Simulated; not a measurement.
# Au2Si2Ce, PBE +U: a self-consistent calculation at fixed positions

Program: an electronic-structure code (development build), plane waves with its own PAW datasets. The cell is strained, with displaced atoms. It was generated, and needn't be a real material.

## Input

Lengths are in Å, energies in eV and positions fractional. Keys for the starting density, mixing and convergence are left out.

```yaml
crystal:
  lattice:
    - [-0.046245, 4.440561, 0.009107]
    - [4.44549, -0.046245, 0.028557]
    - [2.165718, 2.186346, -5.259631]
  atoms:
    - { symbol: Au, position: [0.710999, 0.262206, 0.510513] }
    - { symbol: Au, position: [0.18457, 0.748574, 0.513482] }
    - { symbol: Si, position: [0.35229, 0.29879, 0.29242] }
    - { symbol: Si, position: [0.608979, 0.603919, 0.744306] }
    - { symbol: Ce, position: [0.93753, 0.925356, 0.04618] }
kpoints:
  mp_grid: { grid: [5, 5, 4], shift: [0.0, 0.0, 0.5] }
magnetization:
  spin_polarized: true
scf:
  occupations: { method: fermi_dirac, width: 0.0886 }
hamiltonian:
  pseudopotentials: { kind: paw }
  xc: pbe
  hubbard:
    projectors: all-electron-ortho-atomic
    sites: [{ species: Ce, l: f, u_eff: 6.74 }]
basis:
  ecutwfc: 420
```

## Result

- Free energy: -34147.1828 eV per cell, -6829.4366 eV per atom (its zero depends on the PAW datasets)
- Energy extrapolated to zero smearing: -34147.1684 eV per cell
- Valence electrons: 58
- k-points at the start of the run: 50
- Spin: collinear
- Total spin moment of the cell: about 1.0 μB

Electrons near each atom are the smooth valence density's integral over a sphere (radii in Å: Au 1.40, Si 1.40, Ce 1.40). The spheres may overlap, only waves up to 11 Å⁻¹ are summed, and the values aren't ionic charges. The spin moments are the program's own, from other spheres that don't overlap.

| Atom | Electrons | Spin moment, μB |
|---|---|---|
| Au 1 | 18.09 | 0.00 |
| Au 2 | 18.11 | 0.00 |
| Si 3 | 3.56 | -0.01 |
| Si 4 | 3.46 | -0.01 |
| Ce 5 | 9.22 | 1.00 |

Eigenvalues of the Hubbard occupation matrices (spin up; spin down):

- Ce 5 4f: 0.00 0.00 0.00 0.00 0.01 0.01 1.00; 0.00 0.00 0.00 0.00 0.00 0.01 0.01

Long-wave Fourier components of the smooth valence density, as the integral over the cell of the density times exp(-iG·r), in electrons:

| h k l | d, Å | Re | Im |
|---|---|---|---|
| 0 0 1 | 5.278 | -24.7 | 0.07 |
| 0 1 0 | 4.115 | 2.65 | 2.47 |
| 1 0 0 | 4.099 | 5.80 | 3.06 |
| 1 0 1 | 4.086 | 2.27 | 0.14 |
| 0 1 1 | 4.077 | 4.80 | 0.57 |
| 1 -1 0 | 3.174 | -15.6 | -9.61 |
| 1 1 1 | 3.109 | -17.2 | -1.90 |
| 0 1 -1 | 2.776 | 5.28 | 3.34 |
| 1 0 -1 | 2.764 | 2.43 | 1.99 |
| 1 0 2 | 2.752 | 6.50 | -0.63 |
| 0 1 2 | 2.742 | 4.49 | -0.26 |
| 1 -1 1 | 2.728 | 23.5 | 4.90 |
| 1 -1 -1 | 2.713 | 22.8 | 9.84 |
| 1 1 0 | 2.693 | 22.1 | 8.71 |

This state isn't known to be the ground state. An open f shell has many self-consistent states, and a run often ends in a higher one.
